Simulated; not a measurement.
# KErSe2, PBE: a self-consistent calculation at fixed positions

Program: an electronic-structure code (development build), plane waves with its own PAW datasets. The cell is a known structure type with other elements put in, then strained and with its atoms displaced. It was generated, and needn't be a real material.

## Input

Lengths are in Å, energies in eV and positions fractional. Keys for the starting density, mixing and convergence are left out.

```yaml
crystal:
  lattice:
    - [2.128175, 3.670735, -0.05008]
    - [-2.155489, 3.686505, -0.045344]
    - [0.000418, -2.553476, 7.760572]
  atoms:
    - { symbol: K, position: [0.5161, 0.498766, 0.503427] }
    - { symbol: Er, position: [0.029785, 0.001176, 0.004165] }
    - { symbol: Se, position: [0.263654, 0.240827, 0.786011] }
    - { symbol: Se, position: [0.740599, 0.736401, 0.219399] }
kpoints:
  mp_grid: { grid: [5, 5, 3], shift: [0.0, 0.5, 0.0] }
magnetization:
  spin_polarized: false
scf:
  occupations: { method: fermi_dirac }
  lower_state_search: "off"
hamiltonian:
  pseudopotentials: { kind: paw }
  xc: pbe
basis:
  ecutwfc: 420
```

## Result

- Free energy: -24568.2197 eV per cell, -6142.0549 eV per atom (its zero depends on the PAW datasets)
- Energy extrapolated to zero smearing: -24567.9183 eV per cell
- Valence electrons: 63
- k-points at the start of the run: 38
- Spin: not polarised

Electrons near each atom are the smooth valence density's integral over a sphere (radii in Å: K 1.40, Er 1.40, Se 1.40). The spheres may overlap, only waves up to 11 Å⁻¹ are summed, and the values aren't ionic charges.

| Atom | Electrons |
|---|---|
| K 1 | 7.84 |
| Er 2 | 19.83 |
| Se 3 | 15.03 |
| Se 4 | 15.03 |

Long-wave Fourier components of the smooth valence density, as its integral over the cell times exp(-iG·r), in electrons:

| h k l | d, Å | Re | Im |
|---|---|---|---|
| 0 0 1 | 7.727 | 18.5 | -0.46 |
| 0 0 2 | 3.863 | -0.37 | -0.35 |
| 0 1 0 | 3.660 | 9.92 | -0.19 |
| 1 1 -1 | 3.647 | 7.03 | -2.52 |
| 1 0 0 | 3.635 | 8.20 | -2.39 |
| 0 1 -1 | 3.548 | -1.89 | -1.63 |
| 1 0 -1 | 3.531 | -2.44 | -3.11 |
| 1 1 0 | 3.479 | -2.61 | -4.99 |
| 1 1 -2 | 3.142 | 41.2 | -0.42 |
| 0 1 1 | 3.111 | 41.8 | 0.62 |
| 1 0 1 | 3.091 | 41.0 | -4.40 |
| 0 1 -2 | 2.914 | 0.91 | -0.51 |
| 1 0 -2 | 2.909 | 1.92 | -1.79 |
| 1 1 1 | 2.845 | 2.75 | -2.79 |

This state isn't known to be the ground state.
